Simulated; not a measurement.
# TiS2Li, a composed functional: a self-consistent calculation at fixed positions

Program: an electronic-structure code (development build), plane waves with its own PAW datasets. The cell matches entry 1529788 of the Crystallography Open Database, at 1.040 times its volume per atom.

## Input

Lengths are in Å, energies in eV and positions fractional. Keys for the starting density, mixing and convergence are left out.

```yaml
crystal:
  lattice:
    - [1.752103, 3.034729, 0.0]
    - [-1.752103, 3.034729, 0.0]
    - [0.0, 0.0, 6.268769]
  atoms:
    - { symbol: Ti, position: [0.0, 0.0, 0.0] }
    - { symbol: S, position: [0.33333, 0.33334, 0.238] }
    - { symbol: S, position: [0.66667, 0.66666, 0.762] }
    - { symbol: Li, position: [0.0, 0.0, 0.5] }
kpoints:
  mp_grid: { grid: [4, 4, 2], shift: [0, 0, 0] }
magnetization:
  spin_polarized: false
scf:
  occupations: { method: fermi_dirac }
hamiltonian:
  pseudopotentials: { kind: paw }
  xc:
    exchange: pbe
    correlation: pbe
    exx: { coeff: 0.349, omega: 0.264 }
basis:
  ecutwfc: 420
```

## Result

The hybrid ran on the mesh above. Its free energy and density were then corrected to a 6×6×3 mesh, by adding the change that a PBE run showed between the two meshes.

- Free energy: -4515.2443 eV per cell, -1128.8111 eV per atom (its zero depends on the PAW datasets)
- Valence electrons: 27
- k-points at the start of the run: 8
- Spin: not polarised

Electrons near each atom are the smooth valence density's integral over a sphere (radii in Å: Ti 1.40, S 1.32, Li 1.40). The spheres may overlap, only waves up to 11 Å⁻¹ are summed, and the values aren't ionic charges.

| Atom | Electrons |
|---|---|
| Ti 1 | 10.79 |
| S 2 | 5.45 |
| S 3 | 5.45 |
| Li 4 | 2.73 |

Long-wave Fourier components of the smooth valence density, as its integral over the cell times exp(-iG·r), in electrons:

| h k l | d, Å | Re | Im |
|---|---|---|---|
| 0 0 1 | 6.269 | 8.58 | 0.00 |
| 0 0 2 | 3.134 | 3.54 | 0.00 |
| 0 1 0 | 3.035 | 6.38 | 0.00 |
| 1 1 0 | 3.035 | 6.38 | 0.00 |
| 1 0 0 | 3.035 | 6.38 | 0.00 |
| 0 1 1 | 2.732 | 0.88 | 0.00 |
| 0 1 -1 | 2.732 | 8.50 | 0.00 |
| 1 0 1 | 2.732 | 0.88 | 0.00 |
| 1 0 -1 | 2.732 | 8.50 | 0.00 |
| 1 1 1 | 2.732 | 8.50 | 0.00 |
| 1 1 -1 | 2.732 | 0.88 | 0.00 |
| 0 1 2 | 2.180 | 7.59 | 0.00 |
| 0 1 -2 | 2.180 | 8.24 | 0.00 |
| 1 0 2 | 2.180 | 7.59 | 0.00 |

This state isn't known to be the ground state.
